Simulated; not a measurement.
# Cu2F2, PBE: a self-consistent calculation at fixed positions

Program: an electronic-structure code (development build), plane waves with its own PAW datasets. The cell is disordered. It was generated, and needn't be a real material.

## Input

Lengths are in Å, energies in eV and positions fractional. Keys for the starting density, mixing and convergence are left out.

```yaml
crystal:
  lattice:
    - [3.861783, 0.590106, -0.666116]
    - [-0.679002, 3.002589, 0.145356]
    - [-0.185714, 0.140448, 3.266367]
  atoms:
    - { symbol: Cu, position: [0.745155, 0.133262, 0.973122] }
    - { symbol: Cu, position: [0.107011, 0.672536, 0.581266] }
    - { symbol: F, position: [0.369708, 0.439828, 0.161793] }
    - { symbol: F, position: [0.595172, 0.73181, 0.493649] }
kpoints:
  mp_grid: { grid: [5, 6, 6], shift: [0.0, 0.0, 0.0] }
magnetization:
  spin_polarized: false
scf:
  occupations: { method: fermi_dirac }
  lower_state_search: "off"
hamiltonian:
  pseudopotentials: { kind: paw }
  xc: pbe
basis:
  ecutwfc: 420
```

## Result

- Free energy: -14860.5199 eV per cell, -3715.1300 eV per atom (its zero depends on the PAW datasets)
- Energy extrapolated to zero smearing: -14860.5008 eV per cell
- Valence electrons: 52
- k-points at the start of the run: 92
- Spin: not polarised

Electrons near each atom are the smooth valence density's integral over a sphere (radii in Å: Cu 1.40, F 0.96). The spheres may overlap, only waves up to 11 Å⁻¹ are summed, and the values aren't ionic charges.

| Atom | Electrons |
|---|---|
| Cu 1 | 18.60 |
| Cu 2 | 18.79 |
| F 3 | 6.82 |
| F 4 | 6.85 |

Long-wave Fourier components of the smooth valence density, as its integral over the cell times exp(-iG·r), in electrons:

| h k l | d, Å | Re | Im |
|---|---|---|---|
| 1 0 0 | 3.863 | 3.11 | 5.02 |
| 0 0 1 | 3.185 | -0.85 | 4.87 |
| 0 1 0 | 3.061 | -2.66 | 5.40 |
| 1 0 -1 | 2.759 | -6.37 | 8.05 |
| 1 -1 0 | 2.469 | -14.7 | 8.90 |
| 1 1 0 | 2.335 | 11.1 | 21.6 |
| 0 1 1 | 2.309 | 6.65 | -22.3 |
| 1 0 1 | 2.237 | -7.78 | 22.1 |
| 1 -1 -1 | 2.179 | -2.88 | 20.2 |
| 0 1 -1 | 2.117 | 16.0 | -24.8 |
| 1 1 -1 | 1.940 | 12.4 | 2.04 |
| 2 0 0 | 1.931 | -7.45 | -11.3 |
| 2 0 -1 | 1.831 | -22.1 | 14.1 |
| 1 1 1 | 1.831 | 4.70 | 4.36 |

This state isn't known to be the ground state.
